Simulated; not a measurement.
# O4Bi2K2, HSE06: a self-consistent calculation at fixed positions

Program: an electronic-structure code (development build), plane waves with its own PAW datasets. The cell matches entry 1528047 of the Crystallography Open Database, at 0.996 times its volume per atom.

## Input

Lengths are in Å, energies in eV and positions fractional. Keys for the starting density, mixing and convergence are left out.

```yaml
crystal:
  lattice:
    - [3.908253, 3.94421, 0.0]
    - [3.908253, -3.94421, 0.0]
    - [3.412715, 0.0, -4.892009]
  atoms:
    - { symbol: O, position: [0.538, 0.906, 0.726] }
    - { symbol: O, position: [0.094, 0.462, 0.774] }
    - { symbol: O, position: [0.462, 0.094, 0.274] }
    - { symbol: O, position: [0.906, 0.538, 0.226] }
    - { symbol: Bi, position: [0.1447, 0.8553, 0.75] }
    - { symbol: Bi, position: [0.8553, 0.1447, 0.25] }
    - { symbol: K, position: [0.6166, 0.3834, 0.75] }
    - { symbol: K, position: [0.3834, 0.6166, 0.25] }
kpoints:
  mp_grid: { grid: [2, 2, 2], shift: [0, 0, 0] }
magnetization:
  spin_polarized: false
scf:
  occupations: { method: fermi_dirac, width: 0.0159 }
hamiltonian:
  pseudopotentials: { kind: paw }
  xc: hse06
total_charge: -1
basis:
  ecutwfc: 420
```

## Result

The hybrid ran on the mesh above. Its free energy and density were then corrected to a 4×4×4 mesh, by adding the change that a PBE run showed between the two meshes.

- Free energy: -30137.3092 eV per cell, -3767.1636 eV per atom (its zero depends on the PAW datasets)
- Valence electrons: 73
- k-points at the start of the run: 6
- Spin: not polarised

Electrons near each atom are the smooth valence density's integral over a sphere (radii in Å: O 0.95, Bi 1.40, K 1.40). The spheres may overlap, only waves up to 11 Å⁻¹ are summed, and the values aren't ionic charges.

| Atom | Electrons |
|---|---|
| O 1 | 5.66 |
| O 2 | 5.66 |
| O 3 | 5.66 |
| O 4 | 5.66 |
| Bi 5 | 12.88 |
| Bi 6 | 12.88 |
| K 7 | 7.93 |
| K 8 | 7.93 |

Long-wave Fourier components of the smooth valence density, as its integral over the cell times exp(-iG·r), in electrons:

| h k l | d, Å | Re | Im |
|---|---|---|---|
| 0 1 0 | 4.975 | 2.18 | 0.00 |
| 1 0 0 | 4.975 | 2.18 | 0.00 |
| 0 1 1 | 4.678 | -14.7 | 0.00 |
| 1 0 1 | 4.678 | 14.7 | 0.00 |
| 1 -1 0 | 3.944 | -17.5 | 0.00 |
| 1 1 0 | 3.205 | 9.66 | 0.00 |
| 1 -1 -1 | 3.071 | -12.4 | 0.00 |
| 1 -1 1 | 3.071 | 12.4 | 0.00 |
| 1 1 2 | 2.905 | -10.6 | 0.00 |
| 0 1 -1 | 2.903 | 5.89 | 0.00 |
| 1 0 -1 | 2.903 | -5.89 | 0.00 |
| 0 2 1 | 2.769 | -34.5 | 0.00 |
| 2 0 1 | 2.769 | 34.5 | 0.00 |
| 0 1 2 | 2.726 | 1.38 | 0.00 |

This state isn't known to be the ground state.
